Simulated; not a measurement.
# WMn, r2SCAN0: a self-consistent calculation at fixed positions

Program: an electronic-structure code (development build), plane waves with its own PAW datasets. The cell is a known structure type with other elements put in, then strained and with its atoms displaced. It was generated, and needn't be a real material.

## Input

Lengths are in Å, energies in eV and positions fractional. Keys for the starting density, mixing and convergence are left out.

```yaml
crystal:
  lattice:
    - [3.222976, -0.00371, -0.002992]
    - [-0.00371, 3.252153, -0.004675]
    - [-0.002992, -0.004675, 3.215983]
  atoms:
    - { symbol: W, position: [0.447934, 0.459609, 0.351095], spin: 1.0 }
    - { symbol: Mn, position: [0.908621, 0.052547, 0.90269], spin: 4.5 }
kpoints:
  mp_grid: { grid: [6, 6, 6], shift: [0, 0, 0] }
magnetization:
  spin_polarized: true
scf:
  occupations: { method: fermi_dirac, width: 0.0868 }
hamiltonian:
  pseudopotentials: { kind: paw }
  xc: r2scan0
basis:
  ecutwfc: 500
```

## Result

- Free energy: -14294.1154 eV per cell, -7147.0577 eV per atom (its zero depends on the PAW datasets)
- Energy extrapolated to zero smearing: -14294.1127 eV per cell
- Valence electrons: 29
- k-points at the start of the run: 112
- Spin: collinear
- Total spin moment of the cell: about 1.0 μB

Electrons near each atom are the smooth valence density's integral over a sphere (radii in Å: W 1.40, Mn 1.40). The spheres may overlap, only waves up to 11 Å⁻¹ are summed, and the values aren't ionic charges. The spin moments are the program's own, from other spheres that don't overlap.

| Atom | Electrons | Spin moment, μB |
|---|---|---|
| W 1 | 12.29 | -1.68 |
| Mn 2 | 14.52 | 3.69 |

Long-wave Fourier components of the smooth valence density, as its integral over the cell times exp(-iG·r), in electrons:

| h k l | d, Å | Re | Im |
|---|---|---|---|
| 0 1 0 | 3.252 | 2.58 | -5.59 |
| 1 0 0 | 3.223 | 1.61 | 3.37 |
| 0 0 1 | 3.216 | 4.21 | -0.16 |
| 1 -1 0 | 2.292 | 10.2 | 7.02 |
| 0 1 -1 | 2.290 | 8.85 | -9.99 |
| 1 1 0 | 2.287 | 12.4 | 4.76 |
| 0 1 1 | 2.283 | 9.94 | 6.91 |
| 1 0 -1 | 2.279 | 12.5 | -3.12 |
| 1 0 1 | 2.274 | 4.65 | 12.5 |
| 1 -1 1 | 1.867 | -1.43 | 4.03 |
| 1 1 -1 | 1.867 | 3.27 | -1.31 |
| 1 -1 -1 | 1.866 | 4.39 | 4.57 |
| 1 1 1 | 1.861 | 4.33 | 1.83 |
| 0 2 0 | 1.626 | 6.65 | -2.49 |

This state isn't known to be the ground state.
